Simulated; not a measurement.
# OCS2H, r2SCAN: a self-consistent calculation at fixed positions

Program: an electronic-structure code (development build), plane waves with its own PAW datasets. The system is an isolated atom, molecule or cluster in a periodic box.

## Input

Lengths are in Å, energies in eV and positions fractional. Keys for the starting density, mixing and convergence are left out.

```yaml
crystal:
  lattice:
    - [8.34803, 0.0, 0.0]
    - [0.0, 10.708049, 0.0]
    - [0.0, 0.0, 10.138217]
  atoms:
    - { symbol: O, position: [0.442639936, 0.654117865, 0.358851263] }
    - { symbol: C, position: [0.485104261, 0.57341807, 0.43632276], spin: 1.0 }
    - { symbol: S, position: [0.536192645, 0.429409078, 0.389249093] }
    - { symbol: S, position: [0.557360064, 0.345882135, 0.577216969] }
    - { symbol: H, position: [0.469944631, 0.434719123, 0.641148737] }
kpoints:
  mp_grid: { grid: [1, 1, 1], shift: [0.0, 0.0, 0.0] }
magnetization:
  spin_polarized: true
scf:
  occupations: { method: methfessel_paxton, width: 0.0947 }
hamiltonian:
  pseudopotentials: { kind: paw }
  xc: r2scan
basis:
  ecutwfc: 500
```

## Result

- Free energy: -2644.4668 eV per cell, -528.8934 eV per atom (its zero depends on the PAW datasets)
- Energy extrapolated to zero smearing: -2644.4668 eV per cell
- Valence electrons: 23
- k-points at the start of the run: 1
- Spin: collinear
- Total spin moment of the cell: about 1.0 μB

Electrons near each atom are the smooth valence density's integral over a sphere (radii in Å: O 0.95, C 1.06, S 1.32, H 0.66). The spheres may overlap, only waves up to 11 Å⁻¹ are summed, and the values aren't ionic charges. The spin moments are the program's own, from other spheres that don't overlap.

| Atom | Electrons | Spin moment, μB |
|---|---|---|
| O 1 | 5.88 | 0.18 |
| C 2 | 4.76 | 0.13 |
| S 3 | 5.68 | 0.06 |
| S 4 | 5.49 | 0.00 |
| H 5 | 0.74 | 0.00 |

Long-wave Fourier components of the smooth valence density, as its integral over the cell times exp(-iG·r), in electrons:

| h k l | d, Å | Re | Im |
|---|---|---|---|
| 0 1 0 | 10.708 | -15.7 | -0.77 |
| 0 0 1 | 10.138 | -17.0 | -6.28 |
| 1 0 0 | 8.348 | -20.1 | 0.50 |
| 0 1 1 | 7.362 | 16.9 | 6.01 |
| 0 1 -1 | 7.362 | 6.48 | -3.48 |
| 1 1 0 | 6.584 | 17.5 | -0.19 |
| 1 -1 0 | 6.584 | 10.2 | -0.81 |
| 1 0 1 | 6.444 | 13.1 | 4.98 |
| 1 0 -1 | 6.444 | 16.6 | -6.43 |
| 1 1 1 | 5.522 | -16.7 | -5.55 |
| 1 1 -1 | 5.522 | -9.07 | 4.98 |
| 1 -1 1 | 5.522 | -2.36 | -1.90 |
| 1 -1 -1 | 5.522 | -13.0 | 4.66 |
| 0 2 0 | 5.354 | 1.68 | 0.72 |

This state isn't known to be the ground state.
